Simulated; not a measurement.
# S2Cl2Tb2, PBE: a self-consistent calculation at fixed positions

Program: an electronic-structure code (development build), plane waves with its own PAW datasets. The cell is disordered. It was generated, and needn't be a real material.

## Input

Lengths are in Å, energies in eV and positions fractional. Keys for the starting density, mixing and convergence are left out.

```yaml
crystal:
  lattice:
    - [5.460907, -0.37921, 0.964152]
    - [-0.411884, 4.969845, -0.006514]
    - [0.277857, 0.260632, 5.334422]
  atoms:
    - { symbol: S, position: [0.367416, 0.876553, 0.689548] }
    - { symbol: S, position: [0.809347, 0.760942, 0.849228] }
    - { symbol: Cl, position: [0.37765, 0.658658, 0.098839] }
    - { symbol: Cl, position: [0.957617, 0.75171, 0.241857] }
    - { symbol: Tb, position: [0.090408, 0.339715, 0.590355] }
    - { symbol: Tb, position: [0.652361, 0.194336, 0.194457] }
kpoints:
  mp_grid: { grid: [4, 4, 4], shift: [0.5, 0.5, 0.5] }
magnetization:
  spin_polarized: false
scf:
  occupations: { method: fermi_dirac }
  lower_state_search: "off"
hamiltonian:
  pseudopotentials: { kind: paw }
  xc: pbe
basis:
  ecutwfc: 420
```

## Result

- Free energy: -23843.7135 eV per cell, -3973.9522 eV per atom (its zero depends on the PAW datasets)
- Energy extrapolated to zero smearing: -23842.8659 eV per cell
- Valence electrons: 64
- k-points at the start of the run: 32
- Spin: not polarised

Electrons near each atom are the smooth valence density's integral over a sphere (radii in Å: S 1.32, Cl 1.28, Tb 1.40). The spheres may overlap, only waves up to 11 Å⁻¹ are summed, and the values aren't ionic charges.

| Atom | Electrons |
|---|---|
| S 1 | 5.22 |
| S 2 | 5.22 |
| Cl 3 | 6.33 |
| Cl 4 | 6.29 |
| Tb 5 | 16.81 |
| Tb 6 | 16.82 |

Long-wave Fourier components of the smooth valence density, as its integral over the cell times exp(-iG·r), in electrons:

| h k l | d, Å | Re | Im |
|---|---|---|---|
| 1 0 0 | 5.349 | 4.08 | 2.81 |
| 0 0 1 | 5.200 | -2.18 | -6.98 |
| 0 1 0 | 4.916 | -2.22 | -9.52 |
| 1 0 1 | 4.248 | 0.46 | 21.4 |
| 1 -1 0 | 3.955 | -13.1 | 8.90 |
| 0 1 1 | 3.721 | 0.58 | 5.35 |
| 0 1 -1 | 3.439 | 8.63 | 13.0 |
| 1 0 -1 | 3.362 | -24.7 | 0.27 |
| 1 1 0 | 3.357 | -4.05 | 6.21 |
| 1 -1 1 | 3.323 | -12.3 | 1.08 |
| 1 1 1 | 3.115 | 29.8 | -6.47 |
| 1 -1 -1 | 2.998 | 7.68 | -18.3 |
| 2 0 0 | 2.674 | 1.71 | -11.7 |
| 2 0 1 | 2.638 | -9.74 | 9.00 |

This state isn't known to be the ground state.
